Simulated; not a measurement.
# BeAs, revPBE with spin-orbit coupling: a self-consistent calculation at fixed positions

Program: an electronic-structure code (development build), plane waves with its own PAW datasets. The cell is a known structure type with other elements put in, at an estimated volume. It was generated, and needn't be a real material.

## Input

Lengths are in Å, energies in eV and positions fractional. Keys for the starting density, mixing and convergence are left out.

```yaml
crystal:
  lattice:
    - [0.0, 2.456735, 2.456735]
    - [2.456735, 0.0, 2.456735]
    - [2.456735, 2.456735, 0.0]
  atoms:
    - { symbol: Be, position: [0.0, 0.0, 0.0] }
    - { symbol: As, position: [0.5, 0.5, 0.5] }
kpoints:
  mp_grid: { grid: [6, 6, 6], shift: [0.0, 0.0, 0.0] }
magnetization:
  noncollinear: true
  spin_orbit: true
scf:
  occupations: { method: methfessel_paxton, width: 0.0277 }
hamiltonian:
  pseudopotentials: { kind: paw_fr }
  xc: revpbe
basis:
  ecutwfc: 420
```

## Result

- Free energy: -4953.4101 eV per cell, -2476.7051 eV per atom (its zero depends on the PAW datasets)
- Energy extrapolated to zero smearing: -4953.4100 eV per cell
- Valence electrons: 17
- k-points at the start of the run: 16
- Spin: spinor wavefunctions, with every site's spin moment under 0.01 μB

Electrons near each atom are the smooth valence density's integral over a sphere (radii in Å: Be 1.31, As 1.40). The spheres may overlap, only waves up to 11 Å⁻¹ are summed, and the values aren't ionic charges.

| Atom | Electrons |
|---|---|
| Be 1 | 1.83 |
| As 2 | 14.05 |

Long-wave Fourier components of the smooth valence density, as its integral over the cell times exp(-iG·r), in electrons:

| h k l | d, Å | Re | Im |
|---|---|---|---|
| 0 1 0 | 2.837 | -9.23 | 0.00 |
| 1 0 0 | 2.837 | -9.23 | 0.00 |
| 1 1 1 | 2.837 | -9.23 | 0.00 |
| 0 0 1 | 2.837 | -9.23 | 0.00 |
| 0 1 1 | 2.457 | 8.83 | 0.00 |
| 1 0 1 | 2.457 | 8.83 | 0.00 |
| 1 1 0 | 2.457 | 8.83 | 0.00 |
| 1 -1 0 | 1.737 | 6.06 | 0.00 |
| 0 1 -1 | 1.737 | 6.06 | 0.00 |
| 1 0 -1 | 1.737 | 6.06 | 0.00 |
| 1 1 2 | 1.737 | 6.06 | 0.00 |
| 1 2 1 | 1.737 | 6.06 | 0.00 |
| 2 1 1 | 1.737 | 6.06 | 0.00 |
| 0 2 1 | 1.482 | -5.06 | 0.00 |

This state isn't known to be the ground state.
